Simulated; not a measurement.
# P4Ga, PBE: a self-consistent calculation at fixed positions

Program: an electronic-structure code (development build), plane waves with its own PAW datasets. The cell is a known structure type with other elements put in, at an estimated volume. It was generated, and needn't be a real material.

## Input

Lengths are in Å, energies in eV and positions fractional. Keys for the starting density, mixing and convergence are left out.

```yaml
crystal:
  lattice:
    - [-3.054634, 3.054634, 3.054634]
    - [3.054634, -3.054634, 3.054634]
    - [3.054634, 3.054634, -3.054634]
  atoms:
    - { symbol: P, position: [0.3496, 0.3496, 0.3496] }
    - { symbol: P, position: [0.6504, 0.0, 0.0] }
    - { symbol: P, position: [0.0, 0.0, 0.6504] }
    - { symbol: P, position: [0.0, 0.6504, 0.0] }
    - { symbol: Ga, position: [0.0, 0.0, 0.0] }
kpoints:
  mp_grid: { grid: [4, 4, 4], shift: [0.0, 0.0, 0.0] }
magnetization:
  spin_polarized: false
scf:
  occupations: { method: cold, width: 0.2939 }
  lower_state_search: "off"
hamiltonian:
  pseudopotentials: { kind: paw }
  xc: pbe
basis:
  ecutwfc: 420
```

## Result

- Free energy: -6791.2297 eV per cell, -1358.2459 eV per atom (its zero depends on the PAW datasets)
- Energy extrapolated to zero smearing: -6791.2271 eV per cell
- Valence electrons: 33
- k-points at the start of the run: 8
- Spin: not polarised

Electrons near each atom are the smooth valence density's integral over a sphere (radii in Å: P 1.39, Ga 1.40). The spheres may overlap, only waves up to 11 Å⁻¹ are summed, and the values aren't ionic charges.

| Atom | Electrons |
|---|---|
| P 1 | 4.62 |
| P 2 | 4.62 |
| P 3 | 4.62 |
| P 4 | 4.62 |
| Ga 5 | 14.76 |

Long-wave Fourier components of the smooth valence density, as its integral over the cell times exp(-iG·r), in electrons:

| h k l | d, Å | Re | Im |
|---|---|---|---|
| 0 0 1 | 4.320 | 13.1 | 0.00 |
| 0 1 0 | 4.320 | 13.1 | 0.00 |
| 0 1 -1 | 4.320 | 13.1 | 0.00 |
| 1 0 0 | 4.320 | 13.1 | 0.00 |
| 1 0 -1 | 4.320 | 13.1 | 0.00 |
| 1 -1 0 | 4.320 | 13.1 | 0.00 |
| 1 1 -1 | 3.055 | 5.19 | 0.00 |
| 1 -1 1 | 3.055 | 5.19 | 0.00 |
| 1 -1 -1 | 3.055 | 5.19 | 0.00 |
| 0 1 1 | 2.494 | 7.67 | 2.59 |
| 0 1 -2 | 2.494 | 7.67 | 2.59 |
| 0 2 -1 | 2.494 | 7.67 | -2.59 |
| 1 0 1 | 2.494 | 7.67 | 2.59 |
| 1 1 0 | 2.494 | 7.67 | 2.59 |

This state isn't known to be the ground state.
